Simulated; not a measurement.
# Tb3Nb3Mn3, r2SCAN: a self-consistent calculation at fixed positions

Program: an electronic-structure code (development build), plane waves with its own PAW datasets. The cell is a known structure type with other elements put in, at an estimated volume. It was generated, and needn't be a real material.

## Input

Lengths are in Å, energies in eV and positions fractional. Keys for the starting density, mixing and convergence are left out.

```yaml
crystal:
  lattice:
    - [3.54276816, 6.13625366, 0.0]
    - [-3.54276816, 6.13625366, 0.0]
    - [0.0, 0.0, 3.69811931]
  atoms:
    - { symbol: Tb, position: [0.59278, 0.40722, 0.5], spin: 6.0 }
    - { symbol: Tb, position: [0.40722, 0.0, 0.5], spin: 6.0 }
    - { symbol: Tb, position: [0.0, 0.59278, 0.5], spin: 6.0 }
    - { symbol: Nb, position: [0.2555, 0.7445, 0.0], spin: 1.0 }
    - { symbol: Nb, position: [0.7445, 0.0, 0.0], spin: 1.0 }
    - { symbol: Nb, position: [0.0, 0.2555, 0.0], spin: 1.0 }
    - { symbol: Mn, position: [0.0, 0.0, 0.5], spin: 4.5 }
    - { symbol: Mn, position: [0.3333, 0.3334, 0.0], spin: 4.5 }
    - { symbol: Mn, position: [0.6667, 0.6666, 0.0], spin: 4.5 }
kpoints:
  mp_grid: { grid: [3, 3, 5], shift: [0.0, 0.0, 0.0] }
magnetization:
  spin_polarized: true
scf:
  occupations: { method: fermi_dirac, width: 0.0779 }
hamiltonian:
  pseudopotentials: { kind: paw }
  xc: r2scan
basis:
  ecutwfc: 500
```

## Result

- Free energy: -55270.3114 eV per cell, -6141.1457 eV per atom (its zero depends on the PAW datasets)
- Energy extrapolated to zero smearing: -55270.1963 eV per cell
- Valence electrons: 141
- k-points at the start of the run: 23 (the crystal's symmetry wasn't imposed)
- Spin: collinear
- Total spin moment of the cell: about 17.1 μB

Electrons near each atom are the smooth valence density's integral over a sphere (radii in Å: Tb 1.40, Nb 1.40, Mn 1.40). The spheres may overlap, only waves up to 11 Å⁻¹ are summed, and the values aren't ionic charges. The spin moments are the program's own, from other spheres that don't overlap.

| Atom | Electrons | Spin moment, μB |
|---|---|---|
| Tb 1 | 17.02 | 6.30 |
| Tb 2 | 17.01 | 6.30 |
| Tb 3 | 17.02 | 6.29 |
| Nb 4 | 11.52 | 0.22 |
| Nb 5 | 11.52 | 0.22 |
| Nb 6 | 11.52 | 0.22 |
| Mn 7 | 15.04 | 1.99 |
| Mn 8 | 14.72 | -2.89 |
| Mn 9 | 14.71 | -2.88 |

Long-wave Fourier components of the smooth valence density, as its integral over the cell times exp(-iG·r), in electrons:

| h k l | d, Å | Re | Im |
|---|---|---|---|
| 0 1 0 | 6.136 | -0.80 | 0.00 |
| 1 0 0 | 6.136 | -0.78 | 0.00 |
| 1 1 0 | 6.136 | -0.78 | 0.00 |
| 0 0 1 | 3.698 | -3.28 | 0.00 |
| 1 -1 0 | 3.543 | 9.22 | -9.60 |
| 1 2 0 | 3.543 | 9.22 | -9.60 |
| 2 1 0 | 3.543 | 9.22 | 9.60 |
| 0 1 1 | 3.167 | -6.87 | -0.01 |
| 0 1 -1 | 3.167 | -6.87 | -0.01 |
| 1 0 1 | 3.167 | -6.86 | 0.00 |
| 1 0 -1 | 3.167 | -6.86 | 0.00 |
| 1 1 1 | 3.167 | -6.86 | -0.01 |
| 1 1 -1 | 3.167 | -6.86 | -0.01 |
| 0 2 0 | 3.068 | 14.1 | 0.00 |

A later search on this cell and these settings reached a state 3.7 meV per atom lower, so the state above isn't the ground state. An open f shell has many self-consistent states, and a run often ends in a higher one.
